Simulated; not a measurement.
# Se4Sb2Rb2, r2SCAN: a self-consistent calculation at fixed positions

Program: an electronic-structure code (development build), plane waves with its own PAW datasets. The cell is a known structure type with other elements put in, at an estimated volume. It was generated, and needn't be a real material. It carries a charge of +2 e.

## Input

Lengths are in Å, energies in eV and positions fractional. Keys for the starting density, mixing and convergence are left out.

```yaml
crystal:
  lattice:
    - [4.374096, 0.0, 0.0]
    - [0.0, 4.708955, 0.0]
    - [0.0, 0.0, 12.557213]
  atoms:
    - { symbol: Se, position: [0.0, 0.5, 0.272] }
    - { symbol: Se, position: [0.5, 0.5, 0.772] }
    - { symbol: Se, position: [0.0, 0.5, 0.728] }
    - { symbol: Se, position: [0.5, 0.5, 0.228] }
    - { symbol: Sb, position: [0.0, 0.0, 0.0] }
    - { symbol: Sb, position: [0.5, 0.0, 0.5] }
    - { symbol: Rb, position: [0.5, 0.5, 0.0] }
    - { symbol: Rb, position: [0.0, 0.5, 0.5] }
kpoints:
  mp_grid: { grid: [4, 4, 2], shift: [0.0, 0.5, 0.5] }
magnetization:
  spin_polarized: false
scf:
  occupations: { method: fermi_dirac }
  lower_state_search: "off"
hamiltonian:
  pseudopotentials: { kind: paw }
  xc: r2scan
total_charge: 2
basis:
  ecutwfc: 500
```

## Result

- Free energy: -41472.3665 eV per cell, -5184.0458 eV per atom (its zero depends on the PAW datasets)
- Energy extrapolated to zero smearing: -41472.1688 eV per cell
- Valence electrons: 110
- k-points at the start of the run: 6
- Spin: not polarised

Electrons near each atom are the smooth valence density's integral over a sphere (radii in Å: Se 1.40, Sb 1.40, Rb 1.40). The spheres may overlap, only waves up to 11 Å⁻¹ are summed, and the values aren't ionic charges.

| Atom | Electrons |
|---|---|
| Se 1 | 15.07 |
| Se 2 | 15.07 |
| Se 3 | 15.07 |
| Se 4 | 15.07 |
| Sb 5 | 12.78 |
| Sb 6 | 12.78 |
| Rb 7 | 7.54 |
| Rb 8 | 7.54 |

Long-wave Fourier components of the smooth valence density, as the integral over the cell of the density times exp(-iG·r), in electrons:

| h k l | d, Å | Re | Im |
|---|---|---|---|
| 0 0 2 | 6.279 | -15.2 | 0.00 |
| 0 1 0 | 4.709 | -42.7 | 0.00 |
| 1 0 1 | 4.131 | 3.16 | 0.00 |
| 1 0 -1 | 4.131 | 3.16 | 0.00 |
| 0 1 2 | 3.767 | 57.0 | 0.00 |
| 0 1 -2 | 3.767 | 57.0 | 0.00 |
| 0 0 4 | 3.139 | 64.9 | 0.00 |
| 1 1 1 | 3.105 | 32.8 | 0.00 |
| 1 1 -1 | 3.105 | 32.8 | 0.00 |
| 1 -1 1 | 3.105 | 32.8 | 0.00 |
| 1 -1 -1 | 3.105 | 32.8 | 0.00 |
| 1 0 3 | 3.024 | 27.0 | 0.00 |
| 1 0 -3 | 3.024 | 27.0 | 0.00 |
| 0 1 4 | 2.612 | -24.1 | 0.00 |

This state isn't known to be the ground state.
